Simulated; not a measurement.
# Tb2Ni2Mg3, PBE: a self-consistent calculation at fixed positions

Program: an electronic-structure code (development build), plane waves with its own PAW datasets. The cell is strained, with displaced atoms. It was generated, and needn't be a real material.

## Input

Lengths are in Å, energies in eV and positions fractional. Keys for the starting density, mixing and convergence are left out.

```yaml
crystal:
  lattice:
    - [3.976397, 0.064005, -0.034948]
    - [1.817656, -10.200478, -0.040106]
    - [0.032133, -0.00781, -3.608285]
  atoms:
    - { symbol: Tb, position: [0.18532, 0.645182, 0.002167] }
    - { symbol: Tb, position: [0.819067, 0.355056, 0.011108] }
    - { symbol: Ni, position: [0.305308, 0.419429, 0.477041] }
    - { symbol: Ni, position: [0.721255, 0.572276, 0.525151] }
    - { symbol: Mg, position: [0.431238, 0.146762, 0.498745] }
    - { symbol: Mg, position: [0.568085, 0.843747, 0.495546] }
    - { symbol: Mg, position: [0.016107, 0.998424, 0.995377] }
kpoints:
  mp_grid: { grid: [5, 2, 5], shift: [0.0, 0.0, 0.5] }
magnetization:
  spin_polarized: false
scf:
  occupations: { method: fermi_dirac }
  lower_state_search: "off"
hamiltonian:
  pseudopotentials: { kind: paw }
  xc: pbe
basis:
  ecutwfc: 420
```

## Result

- Free energy: -37329.6626 eV per cell, -5332.8089 eV per atom (its zero depends on the PAW datasets)
- Energy extrapolated to zero smearing: -37328.8147 eV per cell
- Valence electrons: 104
- k-points at the start of the run: 26
- Spin: not polarised

Electrons near each atom are the smooth valence density's integral over a sphere (radii in Å: Tb 1.40, Ni 1.38, Mg 1.40). The spheres may overlap, only waves up to 11 Å⁻¹ are summed, and the values aren't ionic charges.

| Atom | Electrons |
|---|---|
| Tb 1 | 16.96 |
| Tb 2 | 16.99 |
| Ni 3 | 17.73 |
| Ni 4 | 17.72 |
| Mg 5 | 8.92 |
| Mg 6 | 8.94 |
| Mg 7 | 8.89 |

Long-wave Fourier components of the smooth valence density, as its integral over the cell times exp(-iG·r), in electrons:

| h k l | d, Å | Re | Im |
|---|---|---|---|
| 0 1 0 | 10.228 | -32.5 | -0.37 |
| 0 2 0 | 5.114 | 13.8 | 0.82 |
| 1 0 0 | 3.925 | -3.14 | -0.33 |
| 1 1 0 | 3.878 | 0.68 | -0.98 |
| 0 0 1 | 3.608 | -10.5 | -0.96 |
| 1 -1 0 | 3.484 | -0.77 | -2.60 |
| 0 3 0 | 3.409 | 12.9 | -1.40 |
| 0 1 1 | 3.408 | 6.07 | 1.02 |
| 0 1 -1 | 3.397 | 11.0 | 0.03 |
| 1 2 0 | 3.386 | -0.49 | -0.90 |
| 0 2 1 | 2.955 | -5.25 | 0.39 |
| 0 2 -1 | 2.941 | -13.4 | -1.22 |
| 1 -2 0 | 2.899 | 9.33 | 1.80 |
| 1 3 0 | 2.805 | 9.16 | 0.33 |

This state isn't known to be the ground state.
